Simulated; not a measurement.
# O2H2Li2, r2SCAN: a self-consistent calculation at fixed positions

Program: an electronic-structure code (development build), plane waves with its own PAW datasets. The cell is strained, with displaced atoms. It was generated, and needn't be a real material.

## Input

Lengths are in Å, energies in eV and positions fractional. Keys for the starting density, mixing and convergence are left out.

```yaml
crystal:
  lattice:
    - [3.611083, -0.05476, 0.015943]
    - [-0.05476, 3.603654, -0.017675]
    - [0.019485, -0.021603, 4.425654]
  atoms:
    - { symbol: O, position: [0.990048, 0.475918, 0.194606] }
    - { symbol: O, position: [0.504244, 0.992721, 0.824069] }
    - { symbol: H, position: [0.983098, 0.48506, 0.412764] }
    - { symbol: H, position: [0.504798, 0.010377, 0.590421] }
    - { symbol: Li, position: [0.97471, 0.00446, 0.015213] }
    - { symbol: Li, position: [0.498318, 0.50873, 0.991396] }
kpoints:
  mp_grid: { grid: [5, 5, 4], shift: [0.0, 0.5, 0.0] }
magnetization:
  spin_polarized: false
scf:
  occupations: { method: cold, width: 0.1267 }
  lower_state_search: "off"
hamiltonian:
  pseudopotentials: { kind: paw }
  xc: r2scan
basis:
  ecutwfc: 500
```

## Result

- Free energy: -1583.7521 eV per cell, -263.9587 eV per atom (its zero depends on the PAW datasets)
- Energy extrapolated to zero smearing: -1583.7521 eV per cell
- Valence electrons: 20
- k-points at the start of the run: 51
- Spin: not polarised

Electrons near each atom are the smooth valence density's integral over a sphere (radii in Å: O 0.95, H 0.66, Li 1.40). The spheres may overlap, only waves up to 11 Å⁻¹ are summed, and the values aren't ionic charges.

| Atom | Electrons |
|---|---|
| O 1 | 5.88 |
| O 2 | 5.82 |
| H 3 | 1.06 |
| H 4 | 0.89 |
| Li 5 | 3.70 |
| Li 6 | 3.60 |

Long-wave Fourier components of the smooth valence density, as its integral over the cell times exp(-iG·r), in electrons:

| h k l | d, Å | Re | Im |
|---|---|---|---|
| 0 0 1 | 4.425 | 7.70 | -0.35 |
| 1 0 0 | 3.610 | -0.02 | 0.84 |
| 0 1 0 | 3.602 | 0.05 | -0.57 |
| 1 0 1 | 2.809 | -0.31 | -8.54 |
| 0 1 -1 | 2.807 | 1.33 | -8.36 |
| 1 0 -1 | 2.785 | -0.70 | 9.21 |
| 0 1 1 | 2.781 | -0.35 | 8.23 |
| 1 -1 0 | 2.589 | -5.51 | 1.08 |
| 1 1 0 | 2.512 | -5.20 | -0.81 |
| 1 -1 1 | 2.248 | 1.12 | 0.73 |
| 1 -1 -1 | 2.222 | 0.96 | 0.52 |
| 0 0 2 | 2.213 | -1.33 | 0.43 |
| 1 1 -1 | 2.185 | 1.76 | -0.12 |
| 1 1 1 | 2.184 | 0.42 | -0.07 |

This state isn't known to be the ground state.
